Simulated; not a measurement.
# O7In2Ge3, PBE: a self-consistent calculation at fixed positions

Program: an electronic-structure code (development build), plane waves with its own PAW datasets. The cell is a crystal's, with a point defect. It was generated, and needn't be a real material.

## Input

Lengths are in Å, energies in eV and positions fractional. Keys for the starting density, mixing and convergence are left out.

```yaml
crystal:
  lattice:
    - [-3.459471, 0.087168, 4.651576]
    - [1.140064, -5.010364, -0.044433]
    - [3.599411, 0.023253, 4.757333]
  atoms:
    - { symbol: O, position: [0.006301, 0.991638, 0.002429] }
    - { symbol: O, position: [0.595191, 0.778706, 0.399582] }
    - { symbol: O, position: [0.411379, 0.230249, 0.571293] }
    - { symbol: O, position: [0.918857, 0.294362, 0.41405] }
    - { symbol: O, position: [0.400665, 0.698781, 0.91528] }
    - { symbol: O, position: [0.110556, 0.717497, 0.596483] }
    - { symbol: O, position: [0.613121, 0.297427, 0.066218] }
    - { symbol: In, position: [0.319229, 0.499231, 0.290608] }
    - { symbol: In, position: [0.67829, 0.490252, 0.67348] }
    - { symbol: Ge, position: [0.763655, 0.096176, 0.2377] }
    - { symbol: Ge, position: [0.241737, 0.910205, 0.763123] }
    - { symbol: Ge, position: [0.077679, 0.362597, 0.843234] }
kpoints:
  mp_grid: { grid: [4, 4, 3], shift: [0.5, 0.5, 0.5] }
magnetization:
  spin_polarized: false
scf:
  occupations: { method: fermi_dirac, width: 0.0625 }
  lower_state_search: "off"
hamiltonian:
  pseudopotentials: { kind: paw }
  xc: pbe
basis:
  ecutwfc: 420
```

## Result

- Free energy: -28047.4581 eV per cell, -2337.2882 eV per atom (its zero depends on the PAW datasets)
- Energy extrapolated to zero smearing: -28047.4528 eV per cell
- Valence electrons: 110
- k-points at the start of the run: 24
- Spin: not polarised

Electrons near each atom are the smooth valence density's integral over a sphere (radii in Å: O 0.95, In 1.40, Ge 1.40). The spheres may overlap, only waves up to 11 Å⁻¹ are summed, and the values aren't ionic charges.

| Atom | Electrons |
|---|---|
| O 1 | 5.80 |
| O 2 | 5.72 |
| O 3 | 5.70 |
| O 4 | 5.64 |
| O 5 | 5.65 |
| O 6 | 5.75 |
| O 7 | 5.64 |
| In 8 | 11.38 |
| In 9 | 11.44 |
| Ge 10 | 14.20 |
| Ge 11 | 14.54 |
| Ge 12 | 13.08 |

Long-wave Fourier components of the smooth valence density, as its integral over the cell times exp(-iG·r), in electrons:

| h k l | d, Å | Re | Im |
|---|---|---|---|
| 0 0 1 | 5.639 | -2.37 | 9.17 |
| 1 0 0 | 5.456 | -0.04 | -6.17 |
| 0 1 0 | 4.999 | -7.50 | -9.74 |
| 1 0 1 | 4.702 | 27.0 | 4.36 |
| 0 1 1 | 4.116 | -2.14 | -9.29 |
| 1 -1 0 | 4.113 | -7.77 | 10.8 |
| 1 -1 1 | 3.467 | 27.3 | 3.39 |
| 0 1 -1 | 3.452 | 15.1 | 1.50 |
| 1 0 -1 | 3.433 | -12.6 | -10.7 |
| 1 1 1 | 3.384 | 34.1 | -7.27 |
| 1 1 0 | 3.369 | 19.8 | -4.30 |
| 1 -1 -1 | 3.195 | -25.9 | 9.39 |
| 1 0 2 | 2.889 | 11.3 | 11.0 |
| 0 0 2 | 2.819 | -15.2 | 7.20 |

This state isn't known to be the ground state.
